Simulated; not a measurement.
# As3Ag3Ca3, r2SCAN: a self-consistent calculation at fixed positions

Program: an electronic-structure code (development build), plane waves with its own PAW datasets. The cell is a known structure type with other elements put in, at an estimated volume. It was generated, and needn't be a real material.

## Input

Lengths are in Å, energies in eV and positions fractional. Keys for the starting density, mixing and convergence are left out.

```yaml
crystal:
  lattice:
    - [7.169616, 0.0, 0.0]
    - [-3.584808, 6.209071, 0.0]
    - [0.0, 0.0, 4.247832]
  atoms:
    - { symbol: As, position: [0.3333, 0.6667, 0.0] }
    - { symbol: As, position: [0.6667, 0.3333, 0.0] }
    - { symbol: Ag, position: [0.2505, 0.0, 0.0] }
    - { symbol: Ag, position: [0.7495, 0.7495, 0.0] }
    - { symbol: Ag, position: [0.0, 0.2505, 0.0] }
    - { symbol: Ca, position: [0.5871, 0.0, 0.5] }
    - { symbol: Ca, position: [0.4129, 0.4129, 0.5] }
    - { symbol: Ca, position: [0.0, 0.5871, 0.5] }
    - { symbol: As, position: [0.0, 0.0, 0.5] }
kpoints:
  mp_grid: { grid: [3, 3, 4], shift: [0.0, 0.0, 0.5] }
magnetization:
  spin_polarized: false
scf:
  occupations: { method: fermi_dirac, width: 0.0262 }
  lower_state_search: "off"
hamiltonian:
  pseudopotentials: { kind: paw }
  xc: r2scan
basis:
  ecutwfc: 500
```

## Result

- Free energy: -42878.7491 eV per cell, -4764.3055 eV per atom (its zero depends on the PAW datasets)
- Energy extrapolated to zero smearing: -42878.7491 eV per cell
- Valence electrons: 132
- k-points at the start of the run: 8
- Spin: not polarised

Electrons near each atom are the smooth valence density's integral over a sphere (radii in Å: As 1.40, Ag 1.40, Ca 1.40). The spheres may overlap, only waves up to 11 Å⁻¹ are summed, and the values aren't ionic charges.

| Atom | Electrons |
|---|---|
| As 1 | 14.22 |
| As 2 | 14.22 |
| Ag 3 | 18.10 |
| Ag 4 | 18.10 |
| Ag 5 | 18.10 |
| Ca 6 | 8.46 |
| Ca 7 | 8.46 |
| Ca 8 | 8.46 |
| As 9 | 14.17 |

Long-wave Fourier components of the smooth valence density, as its integral over the cell times exp(-iG·r), in electrons:

| h k l | d, Å | Re | Im |
|---|---|---|---|
| 0 1 0 | 6.209 | 11.0 | 0.00 |
| 1 0 0 | 6.209 | 11.0 | 0.00 |
| 1 -1 0 | 6.209 | 11.0 | 0.00 |
| 0 0 1 | 4.248 | 36.8 | 0.00 |
| 1 1 0 | 3.585 | 11.6 | -16.0 |
| 1 -2 0 | 3.585 | 11.6 | -16.0 |
| 2 -1 0 | 3.585 | 11.6 | 16.0 |
| 0 1 1 | 3.506 | -3.92 | 0.00 |
| 0 1 -1 | 3.506 | -3.92 | 0.00 |
| 1 0 1 | 3.506 | -3.92 | 0.00 |
| 1 0 -1 | 3.506 | -3.92 | 0.00 |
| 1 -1 1 | 3.506 | -3.93 | 0.00 |
| 1 -1 -1 | 3.506 | -3.93 | 0.00 |
| 0 2 0 | 3.104 | -2.06 | 0.00 |

This state isn't known to be the ground state.
